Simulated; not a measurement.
# Na4Pd2Br2, r2SCAN0: a self-consistent calculation at fixed positions

Program: an electronic-structure code (development build), plane waves with its own PAW datasets. The cell is a known structure type with other elements put in, at an estimated volume. It was generated, and needn't be a real material.

## Input

Lengths are in Å, energies in eV and positions fractional. Keys for the starting density, mixing and convergence are left out.

```yaml
crystal:
  lattice:
    - [4.02110921, 0.0, 0.0]
    - [0.0, 6.85386253, 0.0]
    - [0.0, -2.34944983, 6.55127578]
  atoms:
    - { symbol: Na, position: [0.02037, 0.76842, 0.25537] }
    - { symbol: Na, position: [0.52121, 0.76797, 0.75364] }
    - { symbol: Na, position: [0.02121, 0.23203, 0.74636] }
    - { symbol: Na, position: [0.52037, 0.23158, 0.24463] }
    - { symbol: Pd, position: [0.52013, 0.50073, 0.00034] }
    - { symbol: Pd, position: [0.02013, 0.49927, 0.49966] }
    - { symbol: Br, position: [0.02162, 0.99945, 0.99954] }
    - { symbol: Br, position: [0.52162, 0.00055, 0.50046] }
kpoints:
  mp_grid: { grid: [3, 2, 2], shift: [0, 0, 0] }
magnetization:
  spin_polarized: false
scf:
  occupations: { method: fermi_dirac }
hamiltonian:
  pseudopotentials: { kind: paw }
  xc: r2scan0
basis:
  ecutwfc: 500
```

## Result

The hybrid ran on the mesh above. Its free energy and density were then corrected to a 5×3×3 mesh, by adding the change that an r2SCAN run showed between the two meshes.

- Free energy: -25512.0378 eV per cell, -3189.0047 eV per atom (its zero depends on the PAW datasets)
- Valence electrons: 86
- k-points at the start of the run: 8
- Spin: not polarised

Electrons near each atom are the smooth valence density's integral over a sphere (radii in Å: Na 1.40, Pd 1.40, Br 1.40). The spheres may overlap, only waves up to 11 Å⁻¹ are summed, and the values aren't ionic charges.

| Atom | Electrons |
|---|---|
| Na 1 | 8.38 |
| Na 2 | 8.37 |
| Na 3 | 8.37 |
| Na 4 | 8.38 |
| Pd 5 | 17.19 |
| Pd 6 | 17.19 |
| Br 7 | 6.21 |
| Br 8 | 6.21 |

Long-wave Fourier components of the smooth valence density, as its integral over the cell times exp(-iG·r), in electrons:

| h k l | d, Å | Re | Im |
|---|---|---|---|
| 0 0 1 | 6.551 | 0.00 | -0.07 |
| 0 1 0 | 6.452 | -17.4 | 0.00 |
| 0 1 -1 | 5.648 | 0.00 | -0.08 |
| 0 1 1 | 3.975 | 0.00 | 0.08 |
| 1 0 1 | 3.427 | -19.3 | 2.39 |
| 1 0 -1 | 3.427 | -19.3 | 2.39 |
| 0 1 -2 | 3.424 | -20.2 | 0.00 |
| 1 1 0 | 3.413 | -0.08 | -0.08 |
| 1 -1 0 | 3.413 | 0.08 | 0.08 |
| 0 2 -1 | 3.381 | 0.00 | -0.14 |
| 1 1 -1 | 3.276 | 4.46 | -0.52 |
| 1 -1 1 | 3.276 | 4.46 | -0.52 |
| 0 0 2 | 3.276 | 4.44 | 0.00 |
| 0 2 0 | 3.226 | 4.83 | 0.00 |

This state isn't known to be the ground state.
